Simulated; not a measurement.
# Au4Pb2P3, r2SCAN: a self-consistent calculation at fixed positions

Program: an electronic-structure code (development build), plane waves with its own PAW datasets. The cell is a crystal's, with a point defect. It was generated, and needn't be a real material.

## Input

Lengths are in Å, energies in eV and positions fractional. Keys for the starting density, mixing and convergence are left out.

```yaml
crystal:
  lattice:
    - [3.294161, 0.002727, 0.02757]
    - [1.64229, -5.797962, -0.008044]
    - [-0.095567, -0.04307, -11.363997]
  atoms:
    - { symbol: Au, position: [0.262243, 0.537086, 0.765109] }
    - { symbol: Au, position: [0.843227, 0.414477, 0.257099] }
    - { symbol: Au, position: [0.048603, 0.021735, 0.996456] }
    - { symbol: Au, position: [0.996525, 0.025983, 0.468553] }
    - { symbol: Pb, position: [0.416495, 0.064989, 0.755147] }
    - { symbol: Pb, position: [0.563384, 0.965107, 0.239803] }
    - { symbol: P, position: [0.816575, 0.351565, 0.459407] }
    - { symbol: P, position: [0.75754, 0.415072, 0.014152] }
    - { symbol: P, position: [0.259982, 0.567858, 0.540276] }
kpoints:
  mp_grid: { grid: [6, 3, 2], shift: [0.0, 0.5, 0.0] }
magnetization:
  spin_polarized: false
scf:
  occupations: { method: fermi_dirac }
  lower_state_search: "off"
hamiltonian:
  pseudopotentials: { kind: paw }
  xc: r2scan
basis:
  ecutwfc: 500
```

## Result

- Free energy: -78769.1259 eV per cell, -8752.1251 eV per atom (its zero depends on the PAW datasets)
- Energy extrapolated to zero smearing: -78769.0648 eV per cell
- Valence electrons: 119
- k-points at the start of the run: 20
- Spin: not polarised

Electrons near each atom are the smooth valence density's integral over a sphere (radii in Å: Au 1.40, Pb 1.40, P 1.39). The spheres may overlap, only waves up to 11 Å⁻¹ are summed, and the values aren't ionic charges.

| Atom | Electrons |
|---|---|
| Au 1 | 17.73 |
| Au 2 | 17.86 |
| Au 3 | 17.82 |
| Au 4 | 18.30 |
| Pb 5 | 11.93 |
| Pb 6 | 11.95 |
| P 7 | 6.18 |
| P 8 | 4.14 |
| P 9 | 4.58 |

Long-wave Fourier components of the smooth valence density, as its integral over the cell times exp(-iG·r), in electrons:

| h k l | d, Å | Re | Im |
|---|---|---|---|
| 0 0 1 | 11.363 | -1.78 | -3.64 |
| 0 1 0 | 5.799 | 15.1 | -15.0 |
| 0 0 2 | 5.681 | -13.5 | 10.3 |
| 0 1 1 | 5.181 | -4.14 | -4.49 |
| 0 1 -1 | 5.150 | 9.40 | 5.78 |
| 0 1 2 | 4.074 | 32.4 | 1.85 |
| 0 1 -2 | 4.043 | 26.4 | -3.23 |
| 0 0 3 | 3.788 | -3.54 | -7.21 |
| 0 1 3 | 3.182 | 3.66 | -6.58 |
| 1 0 0 | 3.170 | 16.5 | -4.48 |
| 1 1 0 | 3.167 | 13.6 | -8.74 |
| 0 1 -3 | 3.160 | 1.08 | 2.45 |
| 1 0 -1 | 3.068 | -31.5 | 5.97 |
| 1 1 -1 | 3.062 | 20.1 | -5.30 |

This state isn't known to be the ground state.
